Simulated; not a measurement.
# YbP2Ni2, a composed functional: a self-consistent calculation at fixed positions

Program: an electronic-structure code (development build), plane waves with its own PAW datasets. The cell is strained, with displaced atoms. It was generated, and needn't be a real material.

## Input

Lengths are in Å, energies in eV and positions fractional. Keys for the starting density, mixing and convergence are left out.

```yaml
crystal:
  lattice:
    - [-0.053865, 3.961723, 0.003533]
    - [3.813147, -0.053865, -0.0161]
    - [1.899224, 1.949632, -4.67294]
  atoms:
    - { symbol: Yb, position: [0.9769, 0.005046, 0.997699] }
    - { symbol: P, position: [0.381391, 0.358545, 0.248696] }
    - { symbol: P, position: [0.633582, 0.642908, 0.759601] }
    - { symbol: Ni, position: [0.752817, 0.245254, 0.485672] }
    - { symbol: Ni, position: [0.244787, 0.753176, 0.490909] }
kpoints:
  mp_grid: { grid: [3, 3, 2], shift: [0, 0, 0] }
magnetization:
  spin_polarized: false
scf:
  occupations: { method: fermi_dirac }
hamiltonian:
  pseudopotentials: { kind: paw }
  xc:
    exchange: pbe
    correlation: pbe
    exx: { coeff: 0.102, omega: 0.23 }
basis:
  ecutwfc: 420
```

## Result

The hybrid ran on the mesh above. Its free energy and density were then corrected to a 5×5×4 mesh, by adding the change that a PBE run showed between the two meshes.

- Free energy: -26988.4138 eV per cell, -5397.6828 eV per atom (its zero depends on the PAW datasets)
- Valence electrons: 70
- k-points at the start of the run: 10
- Spin: not polarised

Electrons near each atom are the smooth valence density's integral over a sphere (radii in Å: Yb 1.40, P 1.39, Ni 1.38). The spheres may overlap, only waves up to 11 Å⁻¹ are summed, and the values aren't ionic charges.

| Atom | Electrons |
|---|---|
| Yb 1 | 22.22 |
| P 2 | 5.14 |
| P 3 | 5.00 |
| Ni 4 | 18.19 |
| Ni 5 | 18.20 |

Long-wave Fourier components of the smooth valence density, as its integral over the cell times exp(-iG·r), in electrons:

| h k l | d, Å | Re | Im |
|---|---|---|---|
| 0 0 1 | 4.667 | -11.4 | -2.06 |
| 1 0 0 | 3.648 | 15.3 | 2.84 |
| 1 0 1 | 3.644 | 14.1 | 3.17 |
| 0 1 1 | 3.539 | 13.0 | -0.29 |
| 0 1 0 | 3.519 | 15.7 | -0.55 |
| 1 -1 0 | 2.785 | -7.90 | 2.57 |
| 1 1 1 | 2.709 | -7.87 | -0.50 |
| 1 0 -1 | 2.449 | 14.6 | 1.91 |
| 1 0 2 | 2.445 | 15.2 | 2.32 |
| 0 1 2 | 2.420 | 16.7 | 0.11 |
| 0 1 -1 | 2.400 | 15.3 | -0.60 |
| 1 -1 -1 | 2.399 | 38.1 | 0.57 |
| 1 -1 1 | 2.384 | 37.5 | 4.51 |
| 1 1 2 | 2.348 | 37.4 | 5.71 |

This state isn't known to be the ground state.
